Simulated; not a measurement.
# Se4Y4Na4, a composed functional: a self-consistent calculation at fixed positions

Program: an electronic-structure code (development build), plane waves with its own PAW datasets. The cell is a known structure type with other elements put in, at an estimated volume. It was generated, and needn't be a real material.

## Input

Lengths are in Å, energies in eV and positions fractional. Keys for the starting density, mixing and convergence are left out.

```yaml
crystal:
  lattice:
    - [10.532152, 0.0, 0.0]
    - [0.0, 6.70904, 0.0]
    - [0.0, 0.0, 4.335268]
  atoms:
    - { symbol: Se, position: [0.4216, 0.2332, 0.25] }
    - { symbol: Se, position: [0.5784, 0.7668, 0.75] }
    - { symbol: Se, position: [0.9216, 0.2668, 0.25] }
    - { symbol: Se, position: [0.0784, 0.7332, 0.75] }
    - { symbol: "Y", position: [0.1647, 0.0328, 0.25] }
    - { symbol: "Y", position: [0.8353, 0.9672, 0.75] }
    - { symbol: "Y", position: [0.6647, 0.4672, 0.25] }
    - { symbol: "Y", position: [0.3353, 0.5328, 0.75] }
    - { symbol: Na, position: [0.469, 0.096, 0.75] }
    - { symbol: Na, position: [0.531, 0.904, 0.25] }
    - { symbol: Na, position: [0.969, 0.404, 0.75] }
    - { symbol: Na, position: [0.031, 0.596, 0.25] }
kpoints:
  mp_grid: { grid: [2, 3, 4], shift: [0.5, 0.5, 0.5] }
magnetization:
  spin_polarized: false
scf:
  occupations: { method: fermi_dirac, width: 0.0819 }
  lower_state_search: "off"
hamiltonian:
  pseudopotentials: { kind: paw }
  xc: { exchange: r2scan, correlation: pbesol }
basis:
  ecutwfc: 500
```

## Result

- Free energy: -43372.8008 eV per cell, -3614.4001 eV per atom (its zero depends on the PAW datasets)
- Energy extrapolated to zero smearing: -43372.7392 eV per cell
- Valence electrons: 144
- k-points at the start of the run: 4
- Spin: not polarised

Electrons near each atom are the smooth valence density's integral over a sphere (radii in Å: Se 1.40, Y 1.40, Na 1.40). The spheres may overlap, only waves up to 11 Å⁻¹ are summed, and the values aren't ionic charges.

| Atom | Electrons |
|---|---|
| Se 1 | 15.29 |
| Se 2 | 15.29 |
| Se 3 | 15.29 |
| Se 4 | 15.29 |
| Y 5 | 8.69 |
| Y 6 | 8.69 |
| Y 7 | 8.69 |
| Y 8 | 8.69 |
| Na 9 | 8.77 |
| Na 10 | 8.77 |
| Na 11 | 8.77 |
| Na 12 | 8.77 |

Long-wave Fourier components of the smooth valence density, as its integral over the cell times exp(-iG·r), in electrons:

| h k l | d, Å | Re | Im |
|---|---|---|---|
| 1 1 0 | 5.659 | -14.3 | 0.00 |
| 1 -1 0 | 5.659 | -14.3 | 0.00 |
| 2 0 0 | 5.266 | 44.4 | 0.00 |
| 2 1 0 | 4.142 | 44.1 | 0.00 |
| 2 -1 0 | 4.142 | -44.1 | 0.00 |
| 0 1 1 | 3.641 | -37.2 | 0.00 |
| 0 1 -1 | 3.641 | 37.2 | 0.00 |
| 1 1 1 | 3.441 | -17.9 | 0.00 |
| 1 1 -1 | 3.441 | 17.9 | 0.00 |
| 1 -1 1 | 3.441 | -17.9 | 0.00 |
| 1 -1 -1 | 3.441 | 17.9 | 0.00 |
| 0 2 0 | 3.354 | -15.3 | 0.00 |
| 2 0 1 | 3.347 | 8.53 | 0.00 |
| 2 0 -1 | 3.347 | -8.53 | 0.00 |

This state isn't known to be the ground state.
